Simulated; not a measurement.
# F6KAgCs2, a composed functional: a self-consistent calculation at fixed positions

Program: an electronic-structure code (development build), plane waves with its own PAW datasets. The cell matches entry 1509285 of the Crystallography Open Database, at 1.043 times its volume per atom.

## Input

Lengths are in Å, energies in eV and positions fractional. Keys for the starting density, mixing and convergence are left out.

```yaml
crystal:
  lattice:
    - [0.0, 4.651932, 4.651932]
    - [4.651932, 0.0, 4.651932]
    - [4.651932, 4.651932, 0.0]
  atoms:
    - { symbol: F, position: [0.77, 0.23, 0.23] }
    - { symbol: F, position: [0.23, 0.77, 0.23] }
    - { symbol: F, position: [0.23, 0.77, 0.77] }
    - { symbol: F, position: [0.77, 0.23, 0.77] }
    - { symbol: F, position: [0.23, 0.23, 0.77] }
    - { symbol: F, position: [0.77, 0.77, 0.23] }
    - { symbol: K, position: [0.5, 0.5, 0.5] }
    - { symbol: Ag, position: [0.0, 0.0, 0.0] }
    - { symbol: Cs, position: [0.25, 0.25, 0.25] }
    - { symbol: Cs, position: [0.75, 0.75, 0.75] }
kpoints:
  mp_grid: { grid: [4, 4, 4], shift: [0.0, 0.0, 0.0] }
magnetization:
  spin_polarized: false
scf:
  occupations: { method: fermi_dirac }
  lower_state_search: "off"
hamiltonian:
  pseudopotentials: { kind: paw }
  xc: { exchange: { pbe: 0.52, rpw86: 0.48 }, correlation: pbesol }
basis:
  ecutwfc: 420
```

## Result

- Free energy: -25470.6154 eV per cell, -2547.0615 eV per atom (its zero depends on the PAW datasets)
- Energy extrapolated to zero smearing: -25470.4848 eV per cell
- Valence electrons: 88
- k-points at the start of the run: 8
- Spin: not polarised

Electrons near each atom are the smooth valence density's integral over a sphere (radii in Å: F 0.96, K 1.40, Ag 1.40, Cs 1.40). The spheres may overlap, only waves up to 11 Å⁻¹ are summed, and the values aren't ionic charges.

| Atom | Electrons |
|---|---|
| F 1 | 6.63 |
| F 2 | 6.63 |
| F 3 | 6.63 |
| F 4 | 6.63 |
| F 5 | 6.63 |
| F 6 | 6.63 |
| K 7 | 7.92 |
| Ag 8 | 17.94 |
| Cs 9 | 6.67 |
| Cs 10 | 6.67 |

Long-wave Fourier components of the smooth valence density, as its integral over the cell times exp(-iG·r), in electrons:

| h k l | d, Å | Re | Im |
|---|---|---|---|
| 0 0 1 | 5.372 | 14.0 | 0.00 |
| 0 1 0 | 5.372 | 14.0 | 0.00 |
| 1 0 0 | 5.372 | 14.0 | 0.00 |
| 1 1 1 | 5.372 | 14.0 | 0.00 |
| 0 1 1 | 4.652 | 24.6 | 0.00 |
| 1 0 1 | 4.652 | 24.6 | 0.00 |
| 1 1 0 | 4.652 | 24.6 | 0.00 |
| 0 1 -1 | 3.289 | 14.9 | 0.00 |
| 1 0 -1 | 3.289 | 14.9 | 0.00 |
| 1 1 2 | 3.289 | 14.9 | 0.00 |
| 1 2 1 | 3.289 | 14.9 | 0.00 |
| 1 -1 0 | 3.289 | 14.9 | 0.00 |
| 2 1 1 | 3.289 | 14.9 | 0.00 |
| 0 1 2 | 2.805 | 5.82 | 0.00 |

This state isn't known to be the ground state.
